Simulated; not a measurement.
# Pt2CdSr2, PBE: a self-consistent calculation at fixed positions

Program: an electronic-structure code (development build), plane waves with its own PAW datasets. The cell is strained, with displaced atoms. It was generated, and needn't be a real material.

## Input

Lengths are in Å, energies in eV and positions fractional. Keys for the starting density, mixing and convergence are left out.

```yaml
crystal:
  lattice:
    - [-2.28198, 2.885113, 4.701144]
    - [4.649596, 0.084941, -0.012372]
    - [2.392545, 2.910435, -4.662629]
  atoms:
    - { symbol: Pt, position: [0.763491, 0.506398, 0.748366] }
    - { symbol: Pt, position: [0.22262, 0.521992, 0.2218] }
    - { symbol: Cd, position: [0.992445, 0.976221, 0.04975] }
    - { symbol: Sr, position: [0.654591, 0.183729, 0.301561] }
    - { symbol: Sr, position: [0.28444, 0.75119, 0.714523] }
kpoints:
  mp_grid: { grid: [4, 4, 4], shift: [0.5, 0.5, 0.0] }
magnetization:
  spin_polarized: false
scf:
  occupations: { method: methfessel_paxton, width: 0.252 }
  lower_state_search: "off"
hamiltonian:
  pseudopotentials: { kind: paw }
  xc: pbe
basis:
  ecutwfc: 420
```

## Result

- Free energy: -40391.8831 eV per cell, -8078.3766 eV per atom (its zero depends on the PAW datasets)
- Energy extrapolated to zero smearing: -40391.8806 eV per cell
- Valence electrons: 76
- k-points at the start of the run: 32
- Spin: not polarised

Electrons near each atom are the smooth valence density's integral over a sphere (radii in Å: Pt 1.40, Cd 1.40, Sr 1.40). The spheres may overlap, only waves up to 11 Å⁻¹ are summed, and the values aren't ionic charges.

| Atom | Electrons |
|---|---|
| Pt 1 | 16.94 |
| Pt 2 | 17.03 |
| Cd 3 | 18.97 |
| Sr 4 | 8.08 |
| Sr 5 | 8.10 |

Long-wave Fourier components of the smooth valence density, as its integral over the cell times exp(-iG·r), in electrons:

| h k l | d, Å | Re | Im |
|---|---|---|---|
| 1 0 0 | 4.953 | 15.2 | -0.09 |
| 0 0 1 | 4.895 | 14.7 | -4.81 |
| 1 0 -1 | 4.675 | 34.4 | 1.84 |
| 1 -1 -1 | 4.171 | -6.13 | 2.53 |
| 0 1 0 | 4.152 | -9.01 | 5.43 |
| 0 1 1 | 3.693 | 2.80 | -4.23 |
| 1 -1 0 | 3.560 | -0.46 | -1.97 |
| 1 1 0 | 2.903 | 17.9 | 5.43 |
| 1 0 1 | 2.896 | 1.07 | -5.02 |
| 1 -1 -2 | 2.892 | 18.1 | 7.13 |
| 2 -1 -1 | 2.850 | 13.4 | 4.20 |
| 0 1 -1 | 2.816 | 16.2 | 8.14 |
| 2 0 -1 | 2.760 | 21.7 | 8.06 |
| 1 0 -2 | 2.730 | 17.0 | 9.60 |

This state isn't known to be the ground state.
